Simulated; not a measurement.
# Cu4F8, PBE +U: a self-consistent calculation at fixed positions

Program: an electronic-structure code (development build), plane waves with its own PAW datasets. The cell matches entry 9009094 of the Crystallography Open Database, at 0.992 times its volume per atom.

## Input

Lengths are in Å, energies in eV and positions fractional. Keys for the starting density, mixing and convergence are left out.

```yaml
crystal:
  lattice:
    - [4.19264173, 0.0, 3.28832357]
    - [0.0, 4.5273247, 0.0]
    - [4.96172849, 0.0, -3.28832357]
  atoms:
    - { symbol: Cu, position: [0.0, 0.0, 0.0] }
    - { symbol: Cu, position: [0.5, 0.0, 0.5] }
    - { symbol: Cu, position: [0.0, 0.5, 0.5] }
    - { symbol: Cu, position: [0.5, 0.5, 0.0] }
    - { symbol: F, position: [0.172, 0.3, 0.128] }
    - { symbol: F, position: [0.672, 0.3, 0.628] }
    - { symbol: F, position: [0.328, 0.8, 0.872] }
    - { symbol: F, position: [0.828, 0.8, 0.372] }
    - { symbol: F, position: [0.328, 0.7, 0.372] }
    - { symbol: F, position: [0.828, 0.7, 0.872] }
    - { symbol: F, position: [0.172, 0.2, 0.628] }
    - { symbol: F, position: [0.672, 0.2, 0.128] }
kpoints:
  mp_grid: { grid: [4, 4, 3], shift: [0.5, 0.0, 0.0] }
magnetization:
  spin_polarized: true
scf:
  occupations: { method: fermi_dirac }
hamiltonian:
  pseudopotentials: { kind: paw }
  xc: pbe
  hubbard: { projectors: atomic, sites: [{ species: Cu, l: d, u_eff: 6.14 }] }
basis:
  ecutwfc: 420
```

## Result

- Free energy: -32959.7178 eV per cell, -2746.6431 eV per atom (its zero depends on the PAW datasets)
- Energy extrapolated to zero smearing: -32959.7178 eV per cell
- Valence electrons: 132
- k-points at the start of the run: 24 (the crystal's symmetry wasn't imposed)
- Spin: collinear
- Total spin moment of the cell: about 0.0 μB

Electrons near each atom are the smooth valence density's integral over a sphere (radii in Å: Cu 1.40, F 0.96). The spheres may overlap, only waves up to 11 Å⁻¹ are summed, and the values aren't ionic charges. The spin moments are the program's own, from other spheres that don't overlap.

| Atom | Electrons | Spin moment, μB |
|---|---|---|
| Cu 1 | 18.91 | -0.74 |
| Cu 2 | 18.91 | 0.74 |
| Cu 3 | 18.91 | -0.74 |
| Cu 4 | 18.91 | 0.74 |
| F 5 | 6.73 | 0.00 |
| F 6 | 6.73 | 0.00 |
| F 7 | 6.73 | 0.00 |
| F 8 | 6.73 | 0.00 |
| F 9 | 6.73 | 0.00 |
| F 10 | 6.73 | 0.00 |
| F 11 | 6.73 | 0.00 |
| F 12 | 6.73 | 0.00 |

Long-wave Fourier components of the smooth valence density, as its integral over the cell times exp(-iG·r), in electrons:

| h k l | d, Å | Re | Im |
|---|---|---|---|
| 1 1 1 | 3.208 | 63.2 | 0.00 |
| 1 -1 1 | 3.208 | 63.2 | 0.00 |
| 0 0 2 | 2.825 | 54.3 | 0.00 |
| 1 1 -1 | 2.661 | 42.2 | 0.00 |
| 1 -1 -1 | 2.661 | 42.2 | 0.00 |
| 2 0 0 | 2.529 | 31.2 | 0.00 |
| 0 1 2 | 2.397 | -35.7 | 0.00 |
| 0 1 -2 | 2.397 | 35.7 | 0.00 |
| 2 0 2 | 2.273 | 20.7 | 0.00 |
| 0 2 0 | 2.264 | 20.7 | 0.00 |
| 2 1 0 | 2.208 | -27.9 | 0.00 |
| 2 -1 0 | 2.208 | 27.9 | 0.00 |
| 2 1 2 | 2.031 | 18.3 | 0.00 |
| 2 -1 2 | 2.031 | -18.3 | 0.00 |

This state isn't known to be the ground state.
